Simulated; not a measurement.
# Se4Dy2Li2, PBE +U: a self-consistent calculation at fixed positions

Program: an electronic-structure code (development build), plane waves with its own PAW datasets. The cell is a known structure type with other elements put in, at an estimated volume. It was generated, and needn't be a real material.

## Input

Lengths are in Å, energies in eV and positions fractional. Keys for the starting density, mixing and convergence are left out.

```yaml
crystal:
  lattice:
    - [0.0, 6.96287238, 0.0]
    - [4.02002015, 0.0, 0.0]
    - [0.0, -2.32095678, 6.79698813]
  atoms:
    - { symbol: Se, position: [0.258, 0.0, 0.774], spin: 0.0 }
    - { symbol: Se, position: [0.758, 0.5, 0.774], spin: 0.0 }
    - { symbol: Se, position: [0.242, 0.5, 0.226], spin: 0.0 }
    - { symbol: Se, position: [0.742, 0.0, 0.226], spin: 0.0 }
    - { symbol: Dy, position: [0.0, 0.0, 0.0], spin: 5.0 }
    - { symbol: Dy, position: [0.5, 0.5, 0.0], spin: -5.0 }
    - { symbol: Li, position: [0.0, 0.5, 0.5], spin: 0.0 }
    - { symbol: Li, position: [0.5, 0.0, 0.5], spin: 0.0 }
kpoints:
  mp_grid: { grid: [3, 5, 3], shift: [0.5, 0.5, 0.0] }
magnetization:
  spin_polarized: true
scf:
  occupations: { method: fermi_dirac }
hamiltonian:
  pseudopotentials: { kind: paw }
  xc: pbe
  hubbard:
    projectors: all-electron-ortho-atomic
    sites: [{ species: Dy, l: f, u_eff: 3.3 }]
basis:
  ecutwfc: 420
```

## Result

- Free energy: -43508.4330 eV per cell, -5438.5541 eV per atom (its zero depends on the PAW datasets)
- Energy extrapolated to zero smearing: -43508.4324 eV per cell
- Valence electrons: 110
- k-points at the start of the run: 23 (the crystal's symmetry wasn't imposed)
- Spin: collinear
- Total spin moment of the cell: about 0.0 μB

Electrons near each atom are the smooth valence density's integral over a sphere (radii in Å: Se 1.40, Dy 1.40, Li 1.40). The spheres may overlap, only waves up to 11 Å⁻¹ are summed, and the values aren't ionic charges. The spin moments are the program's own, from other spheres that don't overlap.

| Atom | Electrons | Spin moment, μB |
|---|---|---|
| Se 1 | 15.16 | 0.00 |
| Se 2 | 15.16 | 0.00 |
| Se 3 | 15.16 | 0.00 |
| Se 4 | 15.16 | 0.00 |
| Dy 5 | 17.78 | 4.93 |
| Dy 6 | 17.78 | -4.93 |
| Li 7 | 2.30 | 0.00 |
| Li 8 | 2.30 | 0.00 |

Long-wave Fourier components of the smooth valence density, as its integral over the cell times exp(-iG·r), in electrons:

| h k l | d, Å | Re | Im |
|---|---|---|---|
| 0 0 1 | 6.797 | 39.3 | 0.00 |
| 1 1 0 | 3.432 | 21.0 | 0.00 |
| 1 -1 0 | 3.432 | 21.0 | 0.00 |
| 2 0 -1 | 3.432 | 21.0 | 0.00 |
| 0 0 2 | 3.398 | -14.1 | 0.00 |
| 1 1 -1 | 3.295 | -15.8 | 0.00 |
| 1 -1 -1 | 3.295 | -15.8 | 0.00 |
| 2 0 0 | 3.295 | -15.8 | 0.00 |
| 1 1 1 | 2.875 | 69.4 | 0.00 |
| 1 -1 1 | 2.875 | 69.4 | 0.00 |
| 2 0 -2 | 2.875 | 69.4 | 0.00 |
| 1 1 -2 | 2.648 | 9.30 | 0.00 |
| 1 -1 -2 | 2.648 | 9.30 | 0.00 |
| 2 0 1 | 2.648 | 9.33 | 0.00 |

This state isn't known to be the ground state. An open f shell has many self-consistent states, and a run often ends in a higher one.
